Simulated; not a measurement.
# La2Pd2K2O6, a composed functional: a self-consistent calculation at fixed positions

Program: an electronic-structure code (development build), plane waves with its own PAW datasets. The cell is strained, with displaced atoms. It was generated, and needn't be a real material.

## Input

Lengths are in Å, energies in eV and positions fractional. Keys for the starting density, mixing and convergence are left out.

```yaml
crystal:
  lattice:
    - [-0.011238, 3.974295, -0.000156]
    - [6.610411, -2.00608, -0.029614]
    - [2.006677, -0.005381, -7.091348]
  atoms:
    - { symbol: La, position: [0.640834, 0.295296, 0.917138] }
    - { symbol: La, position: [0.351043, 0.702386, 0.078746] }
    - { symbol: Pd, position: [0.006466, 0.001005, 0.224658] }
    - { symbol: Pd, position: [0.00643, 0.9846, 0.768757] }
    - { symbol: K, position: [0.357949, 0.718907, 0.568552] }
    - { symbol: K, position: [0.634834, 0.290624, 0.431972] }
    - { symbol: O, position: [0.828549, 0.672404, 0.857868] }
    - { symbol: O, position: [0.160339, 0.32846, 0.14224] }
    - { symbol: O, position: [0.485147, 0.985254, 0.802823] }
    - { symbol: O, position: [0.50015, 0.008687, 0.202786] }
    - { symbol: O, position: [0.142602, 0.30202, 0.706167] }
    - { symbol: O, position: [0.859604, 0.696911, 0.290084] }
kpoints:
  mp_grid: { grid: [5, 3, 3], shift: [0.5, 0.0, 0.0] }
magnetization:
  spin_polarized: false
scf:
  occupations: { method: fermi_dirac, width: 0.0398 }
  lower_state_search: "off"
hamiltonian:
  pseudopotentials: { kind: paw }
  xc: { exchange: r2scan, correlation: pbe }
basis:
  ecutwfc: 500
```

## Result

- Free energy: -33005.9226 eV per cell, -2750.4936 eV per atom (its zero depends on the PAW datasets)
- Energy extrapolated to zero smearing: -33005.9226 eV per cell
- Valence electrons: 112
- k-points at the start of the run: 23
- Spin: not polarised

Electrons near each atom are the smooth valence density's integral over a sphere (radii in Å: La 1.40, Pd 1.40, K 1.40, O 0.95). The spheres may overlap, only waves up to 11 Å⁻¹ are summed, and the values aren't ionic charges.

| Atom | Electrons |
|---|---|
| La 1 | 8.24 |
| La 2 | 8.28 |
| Pd 3 | 17.78 |
| Pd 4 | 17.77 |
| K 5 | 7.90 |
| K 6 | 7.90 |
| O 7 | 5.72 |
| O 8 | 5.69 |
| O 9 | 5.81 |
| O 10 | 5.79 |
| O 11 | 5.69 |
| O 12 | 5.72 |

Long-wave Fourier components of the smooth valence density, as its integral over the cell times exp(-iG·r), in electrons:

| h k l | d, Å | Re | Im |
|---|---|---|---|
| 0 0 1 | 7.082 | 13.5 | 0.20 |
| 0 1 0 | 6.347 | 26.1 | 1.72 |
| 0 1 1 | 5.551 | 5.97 | 0.55 |
| 0 1 -1 | 4.186 | 3.54 | 0.18 |
| 1 -1 0 | 3.799 | 13.7 | -2.92 |
| 1 0 0 | 3.787 | 13.7 | -1.81 |
| 0 0 2 | 3.541 | -30.5 | -0.85 |
| 0 1 2 | 3.537 | -29.3 | -2.05 |
| 1 -1 -1 | 3.469 | 3.80 | -0.15 |
| 1 0 1 | 3.460 | 4.29 | -0.37 |
| 0 2 1 | 3.251 | 3.31 | -0.88 |
| 1 -1 1 | 3.238 | 3.02 | 0.13 |
| 1 0 -1 | 3.230 | 2.19 | 0.11 |
| 0 2 0 | 3.174 | 3.45 | 2.98 |

This state isn't known to be the ground state.
